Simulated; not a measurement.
# RuF6, PBE: a self-consistent calculation at fixed positions

Program: an electronic-structure code (development build), plane waves with its own PAW datasets. The system is an isolated atom, molecule or cluster in a periodic box.

## Input

Lengths are in Å, energies in eV and positions fractional. Keys for the starting density, mixing and convergence are left out.

```yaml
crystal:
  lattice:
    - [14.543877, 0.0, 0.0]
    - [0.0, 14.543877, 0.0]
    - [0.0, 0.0, 14.543877]
  atoms:
    - { symbol: Ru, position: [0.5, 0.5, 0.5] }
    - { symbol: F, position: [0.638664302, 0.5, 0.5] }
    - { symbol: F, position: [0.5, 0.638664302, 0.5] }
    - { symbol: F, position: [0.361335698, 0.5, 0.5] }
    - { symbol: F, position: [0.5, 0.361335698, 0.5] }
    - { symbol: F, position: [0.5, 0.5, 0.638664302] }
    - { symbol: F, position: [0.5, 0.5, 0.361335698] }
kpoints:
  mp_grid: { grid: [1, 1, 1], shift: [0.0, 0.0, 0.0] }
magnetization:
  spin_polarized: false
scf:
  occupations: { method: gaussian, width: 0.0345 }
  lower_state_search: "off"
hamiltonian:
  pseudopotentials: { kind: paw }
  xc: pbe
basis:
  ecutwfc: 420
```

## Result

- Free energy: -10720.9927 eV per cell, -1531.5704 eV per atom (its zero depends on the PAW datasets)
- Energy extrapolated to zero smearing: -10720.9660 eV per cell
- Valence electrons: 58
- k-points at the start of the run: 1
- Spin: not polarised

Electrons near each atom are the smooth valence density's integral over a sphere (radii in Å: Ru 1.40, F 0.96). The spheres may overlap, only waves up to 11 Å⁻¹ are summed, and the values aren't ionic charges.

| Atom | Electrons |
|---|---|
| Ru 1 | 14.90 |
| F 2 | 6.52 |
| F 3 | 6.52 |
| F 4 | 6.52 |
| F 5 | 6.52 |
| F 6 | 6.52 |
| F 7 | 6.52 |

Long-wave Fourier components of the smooth valence density, as its integral over the cell times exp(-iG·r), in electrons:

| h k l | d, Å | Re | Im |
|---|---|---|---|
| 0 0 1 | 14.544 | -52.1 | 0.00 |
| 0 1 0 | 14.544 | -52.1 | 0.00 |
| 1 0 0 | 14.544 | -52.1 | 0.00 |
| 0 1 1 | 10.284 | 46.3 | 0.00 |
| 0 1 -1 | 10.284 | 46.3 | 0.00 |
| 1 0 1 | 10.284 | 46.3 | 0.00 |
| 1 0 -1 | 10.284 | 46.3 | 0.00 |
| 1 1 0 | 10.284 | 46.3 | 0.00 |
| 1 -1 0 | 10.284 | 46.3 | 0.00 |
| 1 1 1 | 8.397 | -40.6 | 0.00 |
| 1 1 -1 | 8.397 | -40.6 | 0.00 |
| 1 -1 1 | 8.397 | -40.6 | 0.00 |
| 1 -1 -1 | 8.397 | -40.6 | 0.00 |
| 0 0 2 | 7.272 | 38.6 | 0.00 |

This state isn't known to be the ground state.
